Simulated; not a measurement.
# Br6Ti2O4Ba2Pb, PBE: a self-consistent calculation at fixed positions

Program: an electronic-structure code (development build), plane waves with its own PAW datasets. The cell is a stack of two films. It was generated, and needn't be a real material.

## Input

Lengths are in Å, energies in eV and positions fractional. Keys for the starting density, mixing and convergence are left out.

```yaml
crystal:
  lattice:
    - [6.319579, -0.002681, -0.043274]
    - [3.152987, -6.378961, -0.026286]
    - [-0.06719, 0.007494, 9.765317]
  atoms:
    - { symbol: Br, position: [0.457869, 0.75682, 0.151293], spin: 0.0 }
    - { symbol: Br, position: [0.741803, 0.756337, 0.444447], spin: 0.0 }
    - { symbol: Br, position: [0.100766, 0.102281, 0.447118], spin: 0.0 }
    - { symbol: Br, position: [0.073222, 0.425107, 0.161549], spin: 0.0 }
    - { symbol: Ti, position: [0.431516, 0.081135, 0.282774], spin: 1.0 }
    - { symbol: Ti, position: [0.799445, 0.409502, 0.299522], spin: 1.0 }
    - { symbol: Br, position: [0.412053, 0.421369, 0.43902], spin: 0.0 }
    - { symbol: Br, position: [0.778785, 0.090719, 0.1585], spin: 0.0 }
    - { symbol: O, position: [0.35669, 0.509746, 0.695936], spin: 0.0 }
    - { symbol: O, position: [0.842834, 0.497808, 0.692285], spin: 0.0 }
    - { symbol: Ba, position: [0.964115, 0.78018, 0.872529], spin: 0.0 }
    - { symbol: Ba, position: [0.228022, 0.18094, 0.863908], spin: 0.0 }
    - { symbol: Pb, position: [0.592993, 0.500531, 0.861982], spin: 0.0 }
    - { symbol: O, position: [0.722403, 0.194167, 0.879755], spin: 0.0 }
    - { symbol: O, position: [0.447318, 0.798841, 0.856514], spin: 0.0 }
kpoints:
  mp_grid: { grid: [3, 3, 2], shift: [0.5, 0.0, 0.0] }
magnetization:
  spin_polarized: true
scf:
  occupations: { method: methfessel_paxton, width: 0.2449 }
hamiltonian:
  pseudopotentials: { kind: paw }
  xc: pbe
basis:
  ecutwfc: 420
```

## Result

- Free energy: -47778.8122 eV per cell, -3185.2541 eV per atom (its zero depends on the PAW datasets)
- Energy extrapolated to zero smearing: -47778.8116 eV per cell
- Valence electrons: 124
- k-points at the start of the run: 10
- Spin: collinear
- Total spin moment of the cell: about 2.0 μB

Electrons near each atom are the smooth valence density's integral over a sphere (radii in Å: Br 1.40, Ti 1.40, O 0.95, Ba 1.40, Pb 1.40). The spheres may overlap, only waves up to 11 Å⁻¹ are summed, and the values aren't ionic charges. The spin moments are the program's own, from other spheres that don't overlap.

| Atom | Electrons | Spin moment, μB |
|---|---|---|
| Br 1 | 6.12 | -0.01 |
| Br 2 | 6.03 | -0.03 |
| Br 3 | 6.09 | -0.02 |
| Br 4 | 6.27 | -0.01 |
| Ti 5 | 10.68 | 1.02 |
| Ti 6 | 10.84 | 0.90 |
| Br 7 | 5.99 | -0.06 |
| Br 8 | 6.14 | -0.01 |
| O 9 | 5.45 | -0.26 |
| O 10 | 5.40 | -0.27 |
| Ba 11 | 7.32 | 0.00 |
| Ba 12 | 7.35 | 0.00 |
| Pb 13 | 12.49 | 0.00 |
| O 14 | 5.60 | 0.01 |
| O 15 | 5.68 | 0.00 |

Long-wave Fourier components of the smooth valence density, as its integral over the cell times exp(-iG·r), in electrons:

| h k l | d, Å | Re | Im |
|---|---|---|---|
| 0 0 1 | 9.765 | 10.6 | -1.88 |
| 0 1 0 | 6.378 | -15.1 | -10.0 |
| 1 0 0 | 5.664 | -14.5 | 11.2 |
| 1 1 0 | 5.661 | 0.01 | -17.3 |
| 0 1 -1 | 5.343 | 14.0 | 16.8 |
| 0 1 1 | 5.336 | -7.89 | -10.5 |
| 1 1 -1 | 4.925 | 11.0 | -14.9 |
| 1 0 -1 | 4.924 | -5.88 | 4.06 |
| 0 0 2 | 4.882 | -23.2 | 32.0 |
| 1 0 1 | 4.875 | -1.15 | 1.32 |
| 1 1 1 | 4.870 | 4.12 | 13.8 |
| 0 1 -2 | 3.880 | 3.80 | 4.24 |
| 0 1 2 | 3.874 | 12.8 | 8.92 |
| 1 1 -2 | 3.721 | -3.36 | 2.92 |

This state isn't known to be the ground state.
